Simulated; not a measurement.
# RbCd, revPBE with spin-orbit coupling: a self-consistent calculation at fixed positions

Program: an electronic-structure code (development build), plane waves with its own PAW datasets. The cell is a known structure type with other elements put in, at an estimated volume. It was generated, and needn't be a real material.

## Input

Lengths are in Å, energies in eV and positions fractional. Keys for the starting density, mixing and convergence are left out.

```yaml
crystal:
  lattice:
    - [4.119722, 0.0, 0.0]
    - [0.0, 4.119722, 0.0]
    - [0.0, 0.0, 4.119722]
  atoms:
    - { symbol: Rb, position: [0.0, 0.0, 0.0] }
    - { symbol: Cd, position: [0.5, 0.5, 0.5] }
kpoints:
  mp_grid: { grid: [5, 5, 5], shift: [0.5, 0.5, 0.5] }
magnetization:
  noncollinear: true
  spin_orbit: true
scf:
  occupations: { method: fermi_dirac, width: 0.0128 }
hamiltonian:
  pseudopotentials: { kind: paw_fr }
  xc: revpbe
basis:
  ecutwfc: 420
```

## Result

- Free energy: -11535.3057 eV per cell, -5767.6529 eV per atom (its zero depends on the PAW datasets)
- Energy extrapolated to zero smearing: -11535.3052 eV per cell
- Valence electrons: 29
- k-points at the start of the run: 10
- Spin: spinor wavefunctions, with every site's spin moment under 0.01 μB

Electrons near each atom are the smooth valence density's integral over a sphere (radii in Å: Rb 1.40, Cd 1.40). The spheres may overlap, only waves up to 11 Å⁻¹ are summed, and the values aren't ionic charges.

| Atom | Electrons |
|---|---|
| Rb 1 | 7.50 |
| Cd 2 | 18.68 |

Long-wave Fourier components of the smooth valence density, as its integral over the cell times exp(-iG·r), in electrons:

| h k l | d, Å | Re | Im |
|---|---|---|---|
| 0 0 1 | 4.120 | -10.3 | 0.00 |
| 0 1 0 | 4.120 | -10.3 | 0.00 |
| 1 0 0 | 4.120 | -10.3 | 0.00 |
| 0 1 1 | 2.913 | 17.2 | 0.00 |
| 0 1 -1 | 2.913 | 17.2 | 0.00 |
| 1 0 1 | 2.913 | 17.2 | 0.00 |
| 1 0 -1 | 2.913 | 17.2 | 0.00 |
| 1 1 0 | 2.913 | 17.2 | 0.00 |
| 1 -1 0 | 2.913 | 17.2 | 0.00 |
| 1 1 1 | 2.378 | -8.24 | 0.00 |
| 1 1 -1 | 2.378 | -8.24 | 0.00 |
| 1 -1 1 | 2.378 | -8.24 | 0.00 |
| 1 -1 -1 | 2.378 | -8.24 | 0.00 |
| 0 0 2 | 2.060 | 11.6 | 0.00 |

This state isn't known to be the ground state.
